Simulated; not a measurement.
# Ge4Cr2, PBE0: a self-consistent calculation at fixed positions

Program: an electronic-structure code (development build), plane waves with its own PAW datasets. The cell is a known structure type with other elements put in, at an estimated volume. It was generated, and needn't be a real material.

## Input

Lengths are in Å, energies in eV and positions fractional. Keys for the starting density, mixing and convergence are left out.

```yaml
crystal:
  lattice:
    - [0.0, 3.736164, 0.0]
    - [3.736164, 0.0, 0.0]
    - [1.868082, 1.868082, -6.161808]
  atoms:
    - { symbol: Ge, position: [0.416, 0.416, 0.168] }
    - { symbol: Ge, position: [0.166, 0.666, 0.668] }
    - { symbol: Ge, position: [0.334, 0.834, 0.332] }
    - { symbol: Ge, position: [0.584, 0.584, 0.832] }
    - { symbol: Cr, position: [0.0, 0.0, 0.0] }
    - { symbol: Cr, position: [0.75, 0.25, 0.5] }
kpoints:
  mp_grid: { grid: [3, 3, 2], shift: [0, 0, 0] }
magnetization:
  spin_polarized: false
scf:
  occupations: { method: fermi_dirac }
hamiltonian:
  pseudopotentials: { kind: paw }
  xc: pbe0
basis:
  ecutwfc: 420
```

## Result

The hybrid ran on the mesh above. Its free energy and density were then corrected to a 5×5×3 mesh, by adding the change that a PBE run showed between the two meshes.

- Free energy: -23924.1969 eV per cell, -3987.3662 eV per atom (its zero depends on the PAW datasets)
- Valence electrons: 84
- k-points at the start of the run: 8
- Spin: not polarised

Electrons near each atom are the smooth valence density's integral over a sphere (radii in Å: Ge 1.40, Cr 1.40). The spheres may overlap, only waves up to 11 Å⁻¹ are summed, and the values aren't ionic charges.

| Atom | Electrons |
|---|---|
| Ge 1 | 14.09 |
| Ge 2 | 14.09 |
| Ge 3 | 14.09 |
| Ge 4 | 14.09 |
| Cr 5 | 13.12 |
| Cr 6 | 13.12 |

Long-wave Fourier components of the smooth valence density, as its integral over the cell times exp(-iG·r), in electrons:

| h k l | d, Å | Re | Im |
|---|---|---|---|
| 0 1 0 | 3.575 | -7.90 | 7.90 |
| 0 1 1 | 3.575 | -7.90 | -7.90 |
| 1 0 0 | 3.575 | -7.90 | -7.90 |
| 1 0 1 | 3.575 | -7.90 | 7.90 |
| 0 0 2 | 3.081 | -1.13 | 0.00 |
| 0 1 2 | 2.764 | 9.10 | -9.10 |
| 0 1 -1 | 2.764 | 9.11 | 9.11 |
| 1 0 2 | 2.764 | 9.10 | 9.10 |
| 1 0 -1 | 2.764 | 9.11 | -9.11 |
| 1 1 0 | 2.428 | 32.7 | 0.00 |
| 1 1 2 | 2.428 | 32.7 | 0.00 |
| 1 -1 1 | 2.428 | 32.7 | 0.00 |
| 1 -1 -1 | 2.428 | 32.7 | 0.00 |
| 0 1 3 | 2.057 | 19.9 | 19.9 |

This state isn't known to be the ground state.
